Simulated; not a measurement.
# NaCd4Br3, Hartree-Fock: a self-consistent calculation at fixed positions

Program: an electronic-structure code (development build), plane waves with its own PAW datasets. The cell is a known structure type with other elements put in, then strained and with its atoms displaced. It was generated, and needn't be a real material.

## Input

Lengths are in Å, energies in eV and positions fractional. Keys for the starting density, mixing and convergence are left out.

```yaml
crystal:
  lattice:
    - [2.351882, 4.052416, -0.018064]
    - [-2.422983, 4.093466, -0.035166]
    - [0.066802, -2.792749, 11.714287]
  atoms:
    - { symbol: Na, position: [0.493542, 0.499655, 0.497841] }
    - { symbol: Cd, position: [0.10161, 0.079113, 0.283442] }
    - { symbol: Cd, position: [0.896054, 0.898566, 0.711868] }
    - { symbol: Cd, position: [0.291476, 0.306106, 0.897048] }
    - { symbol: Cd, position: [0.701119, 0.702901, 0.104289] }
    - { symbol: Br, position: [0.214299, 0.227407, 0.658093] }
    - { symbol: Br, position: [0.786979, 0.771143, 0.338826] }
    - { symbol: Br, position: [0.986261, 0.995938, 0.992367] }
kpoints:
  mp_grid: { grid: [3, 3, 1], shift: [0, 0, 0] }
magnetization:
  spin_polarized: false
scf:
  occupations: { method: fermi_dirac }
hamiltonian:
  pseudopotentials: { kind: paw }
  xc: hf
basis:
  ecutwfc: 420
```

## Result

The hybrid ran on the mesh above. Its free energy and density were then corrected to a 5×5×2 mesh, by adding the change that a PBE run showed between the two meshes.

- Free energy: -42494.0635 eV per cell, -5311.7579 eV per atom (its zero depends on the PAW datasets)
- Valence electrons: 110
- k-points at the start of the run: 5
- Spin: not polarised

Electrons near each atom are the smooth valence density's integral over a sphere (radii in Å: Na 1.40, Cd 1.40, Br 1.40). The spheres may overlap, only waves up to 11 Å⁻¹ are summed, and the values aren't ionic charges.

| Atom | Electrons |
|---|---|
| Na 1 | 8.10 |
| Cd 2 | 18.78 |
| Cd 3 | 18.76 |
| Cd 4 | 18.38 |
| Cd 5 | 18.69 |
| Br 6 | 6.24 |
| Br 7 | 6.26 |
| Br 8 | 6.16 |

Long-wave Fourier components of the smooth valence density, as its integral over the cell times exp(-iG·r), in electrons:

| h k l | d, Å | Re | Im |
|---|---|---|---|
| 0 0 1 | 11.696 | 13.0 | -0.25 |
| 0 0 2 | 5.848 | -13.8 | -0.43 |
| 0 1 0 | 4.115 | 15.1 | 2.49 |
| 1 0 0 | 4.060 | 15.6 | 0.26 |
| 1 1 -1 | 4.051 | 15.7 | 1.45 |
| 0 1 -1 | 4.050 | -11.7 | 1.20 |
| 1 0 -1 | 3.982 | -8.79 | -0.18 |
| 1 1 0 | 3.955 | -11.0 | 1.61 |
| 0 0 3 | 3.898 | 13.2 | 1.38 |
| 0 1 1 | 3.733 | 5.21 | -1.46 |
| 1 1 -2 | 3.712 | 4.82 | -1.11 |
| 1 0 1 | 3.705 | 4.07 | 0.84 |
| 0 1 -2 | 3.592 | -56.5 | -0.73 |
| 1 0 -2 | 3.533 | -56.2 | -0.48 |

This state isn't known to be the ground state.
